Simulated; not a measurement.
# Ag2Cd2MgNa2Pb, RPBE: a self-consistent calculation at fixed positions

Program: an electronic-structure code (development build), plane waves with its own PAW datasets. The cell is a stack of two films. It was generated, and needn't be a real material.

## Input

Lengths are in Å, energies in eV and positions fractional. Keys for the starting density, mixing and convergence are left out.

```yaml
crystal:
  lattice:
    - [5.058024, 0.007195, -0.0176]
    - [2.522781, -4.410087, -0.072485]
    - [-0.031973, 0.133592, 9.149673]
  atoms:
    - { symbol: Ag, position: [0.54588, 0.480883, 0.234011] }
    - { symbol: Ag, position: [0.894747, 0.804023, 0.060724] }
    - { symbol: Cd, position: [0.222583, 0.1677, 0.13503] }
    - { symbol: Mg, position: [0.883537, 0.813825, 0.337509] }
    - { symbol: Na, position: [0.173279, 0.375762, 0.769774] }
    - { symbol: Cd, position: [0.549197, 0.692889, 0.887328] }
    - { symbol: Pb, position: [0.548603, 0.661793, 0.482381] }
    - { symbol: Na, position: [0.864769, 0.014814, 0.609857] }
kpoints:
  mp_grid: { grid: [4, 4, 2], shift: [0.0, 0.5, 0.0] }
magnetization:
  spin_polarized: false
scf:
  occupations: { method: fermi_dirac, width: 0.1184 }
  lower_state_search: "off"
hamiltonian:
  pseudopotentials: { kind: paw }
  xc: rpbe
basis:
  ecutwfc: 420
```

## Result

- Free energy: -48547.3351 eV per cell, -6068.4169 eV per atom (its zero depends on the PAW datasets)
- Energy extrapolated to zero smearing: -48547.2598 eV per cell
- Valence electrons: 120
- k-points at the start of the run: 16
- Spin: not polarised

Electrons near each atom are the smooth valence density's integral over a sphere (radii in Å: Ag 1.40, Cd 1.40, Mg 1.40, Na 1.40, Pb 1.40). The spheres may overlap, only waves up to 11 Å⁻¹ are summed, and the values aren't ionic charges.

| Atom | Electrons |
|---|---|
| Ag 1 | 18.15 |
| Ag 2 | 18.06 |
| Cd 3 | 18.64 |
| Mg 4 | 9.02 |
| Na 5 | 8.26 |
| Cd 6 | 18.71 |
| Pb 7 | 12.24 |
| Na 8 | 8.34 |

Long-wave Fourier components of the smooth valence density, as its integral over the cell times exp(-iG·r), in electrons:

| h k l | d, Å | Re | Im |
|---|---|---|---|
| 0 0 1 | 9.147 | 22.3 | -22.2 |
| 0 0 2 | 4.573 | -3.00 | -10.0 |
| 0 1 0 | 4.412 | -7.97 | 24.2 |
| 1 0 0 | 4.394 | -10.6 | 10.4 |
| 1 1 0 | 4.383 | -3.27 | -9.29 |
| 0 1 -1 | 4.020 | 5.01 | 2.15 |
| 1 1 -1 | 3.984 | -21.8 | 0.91 |
| 1 0 1 | 3.974 | 3.27 | -7.83 |
| 1 0 -1 | 3.948 | 1.95 | -8.79 |
| 0 1 1 | 3.930 | -2.55 | 3.82 |
| 1 1 1 | 3.921 | -10.7 | -8.74 |
| 0 1 -2 | 3.223 | 38.7 | 40.7 |
| 1 1 -2 | 3.197 | -17.0 | -5.12 |
| 1 0 2 | 3.182 | -4.42 | -9.22 |

This state isn't known to be the ground state.
